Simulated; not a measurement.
# Rb2CrBr4, a composed functional +U: a self-consistent calculation at fixed positions

Program: an electronic-structure code (development build), plane waves with its own PAW datasets. The cell is a known structure type with other elements put in, at an estimated volume. It was generated, and needn't be a real material.

## Input

Lengths are in Å, energies in eV and positions fractional. Keys for the starting density, mixing and convergence are left out.

```yaml
crystal:
  lattice:
    - [0.0, 5.395731, 0.0]
    - [5.395731, 0.0, 0.0]
    - [2.697866, 2.697866, -8.273559]
  atoms:
    - { symbol: Rb, position: [0.362, 0.362, 0.276] }
    - { symbol: Rb, position: [0.638, 0.638, 0.724] }
    - { symbol: Cr, position: [0.0, 0.0, 0.0] }
    - { symbol: Br, position: [0.6544, 0.1544, 0.6912] }
    - { symbol: Br, position: [0.1544, 0.6544, 0.6912] }
    - { symbol: Br, position: [0.3456, 0.8456, 0.3088] }
    - { symbol: Br, position: [0.8456, 0.3456, 0.3088] }
kpoints:
  mp_grid: { grid: [4, 4, 2], shift: [0.5, 0.5, 0.5] }
magnetization:
  spin_polarized: false
scf:
  occupations: { method: fermi_dirac }
  lower_state_search: "off"
hamiltonian:
  pseudopotentials: { kind: paw }
  xc: { exchange: rpbe, correlation: lda }
  hubbard:
    projectors: all-electron-ortho-atomic
    sites: [{ species: Cr, l: d, u_eff: 2.97 }]
basis:
  ecutwfc: 420
```

## Result

- Free energy: -21352.4087 eV per cell, -3050.3441 eV per atom (its zero depends on the PAW datasets)
- Energy extrapolated to zero smearing: -21352.3301 eV per cell
- Valence electrons: 60
- k-points at the start of the run: 10
- Spin: not polarised

Electrons near each atom are the smooth valence density's integral over a sphere (radii in Å: Rb 1.40, Cr 1.40, Br 1.40). The spheres may overlap, only waves up to 11 Å⁻¹ are summed, and the values aren't ionic charges.

| Atom | Electrons |
|---|---|
| Rb 1 | 7.73 |
| Rb 2 | 7.73 |
| Cr 3 | 12.35 |
| Br 4 | 6.18 |
| Br 5 | 6.18 |
| Br 6 | 6.18 |
| Br 7 | 6.18 |

Eigenvalues of the Hubbard occupation matrices (for one spin):

- Cr 3 3d: 0.07 0.07 0.17 0.99 0.99

Long-wave Fourier components of the smooth valence density, as its integral over the cell times exp(-iG·r), in electrons:

| h k l | d, Å | Re | Im |
|---|---|---|---|
| 0 0 1 | 8.274 | 1.09 | 0.00 |
| 0 1 0 | 5.130 | 3.08 | 0.00 |
| 0 1 1 | 5.130 | 3.08 | 0.00 |
| 1 0 0 | 5.130 | 3.08 | 0.00 |
| 1 0 1 | 5.130 | 3.08 | 0.00 |
| 0 0 2 | 4.137 | -14.0 | 0.00 |
| 0 1 2 | 3.857 | 19.9 | 0.00 |
| 0 1 -1 | 3.857 | 19.9 | 0.00 |
| 1 0 2 | 3.857 | 19.9 | 0.00 |
| 1 0 -1 | 3.857 | 19.9 | 0.00 |
| 1 1 1 | 3.815 | 4.62 | 0.00 |
| 1 -1 0 | 3.815 | 4.62 | 0.00 |
| 1 -1 1 | 3.465 | 13.6 | 0.00 |
| 1 -1 -1 | 3.465 | 13.6 | 0.00 |

A later search on this cell and these settings reached a state 2.3 meV per atom lower, so the state above isn't the ground state.
